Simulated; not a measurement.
# BPb2As2S6Sb, r2SCAN: a self-consistent calculation at fixed positions

Program: an electronic-structure code (development build), plane waves with its own PAW datasets. The cell is a crystal's, with a point defect. It was generated, and needn't be a real material.

## Input

Lengths are in Å, energies in eV and positions fractional. Keys for the starting density, mixing and convergence are left out.

```yaml
crystal:
  lattice:
    - [6.759686, -0.023581, 0.001913]
    - [-3.400265, 5.776898, -0.028451]
    - [0.002052, -0.034048, 7.232375]
  atoms:
    - { symbol: B, position: [0.999924, 0.99825, 0.994952] }
    - { symbol: Pb, position: [0.328106, 0.664005, 0.37983] }
    - { symbol: Pb, position: [0.655202, 0.329319, 0.624998] }
    - { symbol: As, position: [0.33747, 0.673452, 0.927098] }
    - { symbol: As, position: [0.671652, 0.331949, 0.078405] }
    - { symbol: S, position: [0.20564, 0.340791, 0.762656] }
    - { symbol: S, position: [0.667543, 0.869209, 0.766858] }
    - { symbol: S, position: [0.145935, 0.806256, 0.768917] }
    - { symbol: S, position: [0.790742, 0.655397, 0.228815] }
    - { symbol: S, position: [0.334385, 0.13282, 0.237509] }
    - { symbol: S, position: [0.864289, 0.205277, 0.226572] }
    - { symbol: Sb, position: [0.913873, 0.902159, 0.54059] }
kpoints:
  mp_grid: { grid: [3, 3, 3], shift: [0.0, 0.5, 0.0] }
magnetization:
  spin_polarized: false
scf:
  occupations: { method: cold, width: 0.0144 }
  lower_state_search: "off"
hamiltonian:
  pseudopotentials: { kind: paw }
  xc: r2scan
basis:
  ecutwfc: 500
```

## Result

- Free energy: -45657.2921 eV per cell, -3804.7743 eV per atom (its zero depends on the PAW datasets)
- Energy extrapolated to zero smearing: -45657.2920 eV per cell
- Valence electrons: 112
- k-points at the start of the run: 14
- Spin: not polarised

Electrons near each atom are the smooth valence density's integral over a sphere (radii in Å: B 1.15, Pb 1.40, As 1.40, S 1.32, Sb 1.40). The spheres may overlap, only waves up to 11 Å⁻¹ are summed, and the values aren't ionic charges.

| Atom | Electrons |
|---|---|
| B 1 | 2.00 |
| Pb 2 | 11.73 |
| Pb 3 | 11.75 |
| As 4 | 14.20 |
| As 5 | 14.35 |
| S 6 | 5.27 |
| S 7 | 5.52 |
| S 8 | 5.38 |
| S 9 | 5.39 |
| S 10 | 5.23 |
| S 11 | 5.32 |
| Sb 12 | 13.16 |

Long-wave Fourier components of the smooth valence density, as its integral over the cell times exp(-iG·r), in electrons:

| h k l | d, Å | Re | Im |
|---|---|---|---|
| 0 0 1 | 7.232 | 0.05 | 3.29 |
| 1 -1 0 | 5.849 | -5.87 | -1.20 |
| 1 0 0 | 5.814 | -7.85 | 6.09 |
| 0 1 0 | 5.765 | -6.99 | 6.94 |
| 1 -1 1 | 4.560 | -17.2 | 4.72 |
| 1 0 -1 | 4.541 | -13.6 | -6.29 |
| 1 -1 -1 | 4.536 | -8.95 | -2.39 |
| 0 1 -1 | 4.529 | -3.51 | -9.18 |
| 1 0 1 | 4.521 | -6.84 | -2.94 |
| 0 1 1 | 4.487 | -16.0 | -2.65 |
| 0 0 2 | 3.616 | 3.77 | -5.75 |
| 2 -1 0 | 3.380 | 41.2 | 5.19 |
| 1 -2 0 | 3.351 | 39.8 | -5.96 |
| 1 1 0 | 3.331 | 36.5 | 8.53 |

This state isn't known to be the ground state.
